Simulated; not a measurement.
# Rb2F6Ge, r2SCAN with spin-orbit coupling: a self-consistent calculation at fixed positions

Program: an electronic-structure code (development build), plane waves with its own PAW datasets. The cell matches entry 4124692 of the Crystallography Open Database, at 0.980 times its volume per atom.

## Input

Lengths are in Å, energies in eV and positions fractional. Keys for the starting density, mixing and convergence are left out.

```yaml
crystal:
  lattice:
    - [5.78117, 0.0, 0.0]
    - [-2.890585, 5.006642, 0.0]
    - [0.0, 0.0, 4.758042]
  atoms:
    - { symbol: Rb, position: [0.3333, 0.6667, 0.695] }
    - { symbol: Rb, position: [0.6667, 0.3333, 0.305] }
    - { symbol: F, position: [0.144, 0.856, 0.213] }
    - { symbol: F, position: [0.144, 0.288, 0.213] }
    - { symbol: F, position: [0.712, 0.856, 0.213] }
    - { symbol: F, position: [0.856, 0.144, 0.787] }
    - { symbol: F, position: [0.288, 0.144, 0.787] }
    - { symbol: F, position: [0.856, 0.712, 0.787] }
    - { symbol: Ge, position: [0.0, 0.0, 0.0] }
kpoints:
  mp_grid: { grid: [4, 4, 4], shift: [0.0, 0.0, 0.0] }
magnetization:
  noncollinear: true
  spin_orbit: true
scf:
  occupations: { method: fermi_dirac }
hamiltonian:
  pseudopotentials: { kind: paw_fr }
  xc: r2scan
basis:
  ecutwfc: 500
```

## Result

- Free energy: -15715.8249 eV per cell, -1746.2028 eV per atom (its zero depends on the PAW datasets)
- Energy extrapolated to zero smearing: -15715.8249 eV per cell
- Valence electrons: 74
- k-points at the start of the run: 24
- Spin: spinor wavefunctions, with every site's spin moment under 0.01 μB

Electrons near each atom are the smooth valence density's integral over a sphere (radii in Å: Rb 1.40, F 0.96, Ge 1.40). The spheres may overlap, only waves up to 11 Å⁻¹ are summed, and the values aren't ionic charges.

| Atom | Electrons |
|---|---|
| Rb 1 | 7.47 |
| Rb 2 | 7.47 |
| F 3 | 6.81 |
| F 4 | 6.81 |
| F 5 | 6.81 |
| F 6 | 6.81 |
| F 7 | 6.81 |
| F 8 | 6.81 |
| Ge 9 | 16.00 |

Long-wave Fourier components of the smooth valence density, as its integral over the cell times exp(-iG·r), in electrons:

| h k l | d, Å | Re | Im |
|---|---|---|---|
| 0 1 0 | 5.007 | 18.1 | 0.00 |
| 1 0 0 | 5.007 | 18.1 | 0.00 |
| 1 -1 0 | 5.007 | 18.1 | 0.00 |
| 0 0 1 | 4.758 | 16.0 | 0.00 |
| 0 1 1 | 3.449 | 13.3 | 0.00 |
| 0 1 -1 | 3.449 | 15.5 | 0.00 |
| 1 0 1 | 3.449 | 15.5 | 0.00 |
| 1 0 -1 | 3.449 | 13.3 | 0.00 |
| 1 -1 1 | 3.449 | 13.3 | 0.00 |
| 1 -1 -1 | 3.449 | 15.5 | 0.00 |
| 1 1 0 | 2.891 | 8.28 | 0.00 |
| 1 -2 0 | 2.891 | 8.28 | 0.00 |
| 2 -1 0 | 2.891 | 8.28 | 0.00 |
| 0 2 0 | 2.503 | -8.08 | 0.00 |

This state isn't known to be the ground state.
